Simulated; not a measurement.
# O3SrHf, PBE: a self-consistent calculation at fixed positions

Program: an electronic-structure code (development build), plane waves with its own PAW datasets. The cell is disordered. It was generated, and needn't be a real material.

## Input

Lengths are in Å, energies in eV and positions fractional. Keys for the starting density, mixing and convergence are left out.

```yaml
crystal:
  lattice:
    - [4.223263, -0.4295, 0.155113]
    - [0.005116, 4.109314, 0.306721]
    - [-0.232101, -0.280187, 4.319399]
  atoms:
    - { symbol: O, position: [0.927255, 0.11608, 0.663543] }
    - { symbol: O, position: [0.486173, 0.781254, 0.735142] }
    - { symbol: O, position: [0.642314, 0.093658, 0.960363] }
    - { symbol: Sr, position: [0.974827, 0.625929, 0.003233] }
    - { symbol: Hf, position: [0.439959, 0.27962, 0.465673] }
kpoints:
  mp_grid: { grid: [4, 5, 4], shift: [0.5, 0.5, 0.0] }
magnetization:
  spin_polarized: false
scf:
  occupations: { method: fermi_dirac }
  lower_state_search: "off"
hamiltonian:
  pseudopotentials: { kind: paw }
  xc: pbe
basis:
  ecutwfc: 420
```

## Result

- Free energy: -20965.0078 eV per cell, -4193.0016 eV per atom (its zero depends on the PAW datasets)
- Energy extrapolated to zero smearing: -20964.9820 eV per cell
- Valence electrons: 54
- k-points at the start of the run: 40
- Spin: not polarised

Electrons near each atom are the smooth valence density's integral over a sphere (radii in Å: O 0.95, Sr 1.40, Hf 1.40). The spheres may overlap, only waves up to 11 Å⁻¹ are summed, and the values aren't ionic charges.

| Atom | Electrons |
|---|---|
| O 1 | 5.57 |
| O 2 | 5.59 |
| O 3 | 5.58 |
| Sr 4 | 8.20 |
| Hf 5 | 23.70 |

Long-wave Fourier components of the smooth valence density, as the integral over the cell of the density times exp(-iG·r), in electrons:

| h k l | d, Å | Re | Im |
|---|---|---|---|
| 0 0 1 | 4.334 | -11.9 | 6.48 |
| 1 0 0 | 4.228 | -16.5 | -0.70 |
| 0 1 0 | 4.101 | 0.98 | -16.8 |
| 1 -1 0 | 3.097 | 2.74 | -8.96 |
| 1 0 -1 | 3.041 | 19.5 | 7.69 |
| 1 0 1 | 3.012 | 12.7 | 11.1 |
| 0 1 1 | 2.992 | -3.28 | 23.8 |
| 0 1 -1 | 2.966 | 6.37 | 13.3 |
| 1 1 0 | 2.811 | -3.16 | 17.5 |
| 1 -1 -1 | 2.536 | -4.53 | 10.7 |
| 1 -1 1 | 2.504 | -24.1 | 6.08 |
| 1 1 -1 | 2.359 | -8.77 | -10.7 |
| 1 1 1 | 2.358 | 4.66 | -4.28 |
| 0 0 2 | 2.167 | 13.1 | 3.29 |

This state isn't known to be the ground state.
